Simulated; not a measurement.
# IrCd2Na3O6, r2SCAN: a self-consistent calculation at fixed positions

Program: an electronic-structure code (development build), plane waves with its own PAW datasets. The cell matches entry 2002775 of the Crystallography Open Database, at 1.044 times its volume per atom.

## Input

Lengths are in Å, energies in eV and positions fractional. Keys for the starting density, mixing and convergence are left out.

```yaml
crystal:
  lattice:
    - [2.872635, 4.962562, 0.0]
    - [2.872635, -4.962562, 0.0]
    - [1.969289, 0.0, -5.425298]
  atoms:
    - { symbol: Ir, position: [0.0, 0.0, 0.0] }
    - { symbol: Cd, position: [0.66744, 0.33256, 0.0] }
    - { symbol: Cd, position: [0.33256, 0.66744, 0.0] }
    - { symbol: Na, position: [0.5, 0.5, 0.5] }
    - { symbol: Na, position: [0.8322, 0.1678, 0.5] }
    - { symbol: Na, position: [0.1678, 0.8322, 0.5] }
    - { symbol: O, position: [0.6362, 0.9292, 0.2153] }
    - { symbol: O, position: [0.0708, 0.3638, 0.7847] }
    - { symbol: O, position: [0.3638, 0.0708, 0.7847] }
    - { symbol: O, position: [0.9292, 0.6362, 0.2153] }
    - { symbol: O, position: [0.7788, 0.7788, 0.7946] }
    - { symbol: O, position: [0.2212, 0.2212, 0.2054] }
kpoints:
  mp_grid: { grid: [4, 4, 4], shift: [0.5, 0.5, 0.5] }
magnetization:
  spin_polarized: false
scf:
  occupations: { method: fermi_dirac }
  lower_state_search: "off"
hamiltonian:
  pseudopotentials: { kind: paw }
  xc: r2scan
basis:
  ecutwfc: 500
```

## Result

- Free energy: -36363.0352 eV per cell, -3030.2529 eV per atom (its zero depends on the PAW datasets)
- Energy extrapolated to zero smearing: -36362.9114 eV per cell
- Valence electrons: 120
- k-points at the start of the run: 20
- Spin: not polarised

Electrons near each atom are the smooth valence density's integral over a sphere (radii in Å: Ir 1.40, Cd 1.40, Na 1.40, O 0.95). The spheres may overlap, only waves up to 11 Å⁻¹ are summed, and the values aren't ionic charges.

| Atom | Electrons |
|---|---|
| Ir 1 | 16.23 |
| Cd 2 | 18.70 |
| Cd 3 | 18.70 |
| Na 4 | 8.39 |
| Na 5 | 8.38 |
| Na 6 | 8.38 |
| O 7 | 5.65 |
| O 8 | 5.65 |
| O 9 | 5.65 |
| O 10 | 5.65 |
| O 11 | 5.65 |
| O 12 | 5.65 |

Long-wave Fourier components of the smooth valence density, as its integral over the cell times exp(-iG·r), in electrons:

| h k l | d, Å | Re | Im |
|---|---|---|---|
| 0 0 1 | 5.425 | 32.7 | 0.00 |
| 1 -1 0 | 4.963 | 1.27 | 0.00 |
| 0 1 0 | 4.744 | 1.28 | 0.00 |
| 1 0 0 | 4.744 | 1.28 | 0.00 |
| 0 1 1 | 4.259 | 0.04 | 0.00 |
| 1 0 1 | 4.259 | 0.04 | 0.00 |
| 1 -1 1 | 3.662 | -2.19 | 0.00 |
| 1 -1 -1 | 3.662 | -2.19 | 0.00 |
| 0 1 -1 | 3.136 | -4.67 | 0.00 |
| 1 0 -1 | 3.136 | -4.67 | 0.00 |
| 1 1 1 | 2.834 | 13.7 | 0.00 |
| 1 -2 0 | 2.821 | 13.7 | 0.00 |
| 2 -1 0 | 2.821 | 13.7 | 0.00 |
| 0 1 2 | 2.734 | -7.19 | 0.00 |

This state isn't known to be the ground state.
